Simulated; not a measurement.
# V2N2, PBE: a self-consistent calculation at fixed positions

Program: an electronic-structure code (development build), plane waves with its own PAW datasets. The cell is disordered. It was generated, and needn't be a real material.

## Input

Lengths are in Å, energies in eV and positions fractional. Keys for the starting density, mixing and convergence are left out.

```yaml
crystal:
  lattice:
    - [3.932943, 0.164674, -0.441853]
    - [1.093058, 3.425279, -0.352652]
    - [-0.158559, -0.829789, 3.425348]
  atoms:
    - { symbol: V, position: [0.418561, 0.952759, 0.01546] }
    - { symbol: V, position: [0.035932, 0.707338, 0.37849] }
    - { symbol: "N", position: [0.716617, 0.24415, 0.813675] }
    - { symbol: "N", position: [0.615686, 0.493902, 0.456867] }
kpoints:
  mp_grid: { grid: [5, 6, 5], shift: [0.5, 0.0, 0.5] }
magnetization:
  spin_polarized: false
scf:
  occupations: { method: fermi_dirac }
  lower_state_search: "off"
hamiltonian:
  pseudopotentials: { kind: paw }
  xc: pbe
basis:
  ecutwfc: 420
```

## Result

- Free energy: -6589.7044 eV per cell, -1647.4261 eV per atom (its zero depends on the PAW datasets)
- Energy extrapolated to zero smearing: -6589.6431 eV per cell
- Valence electrons: 36
- k-points at the start of the run: 76
- Spin: not polarised

Electrons near each atom are the smooth valence density's integral over a sphere (radii in Å: V 1.40, N 1.02). The spheres may overlap, only waves up to 11 Å⁻¹ are summed, and the values aren't ionic charges.

| Atom | Electrons |
|---|---|
| V 1 | 12.32 |
| V 2 | 12.35 |
| N 3 | 4.68 |
| N 4 | 4.79 |

Long-wave Fourier components of the smooth valence density, as its integral over the cell times exp(-iG·r), in electrons:

| h k l | d, Å | Re | Im |
|---|---|---|---|
| 1 0 0 | 3.704 | -2.61 | -0.55 |
| 0 0 1 | 3.324 | 0.41 | -4.70 |
| 0 1 0 | 3.231 | 2.71 | 7.41 |
| 1 1 0 | 2.944 | -0.35 | 0.97 |
| 0 1 -1 | 2.763 | 3.77 | -6.01 |
| 1 1 -1 | 2.653 | -9.54 | -11.5 |
| 1 0 -1 | 2.541 | -6.19 | 1.19 |
| 1 0 1 | 2.412 | -12.5 | -6.94 |
| 1 -1 0 | 2.123 | -9.40 | -8.54 |
| 0 1 1 | 2.034 | 14.6 | -1.91 |
| 1 -1 1 | 1.940 | -9.10 | 3.60 |
| 1 1 1 | 1.925 | -1.59 | -4.71 |
| 2 1 0 | 1.887 | 1.26 | 13.5 |
| 2 0 0 | 1.852 | 5.95 | -0.23 |

This state isn't known to be the ground state.
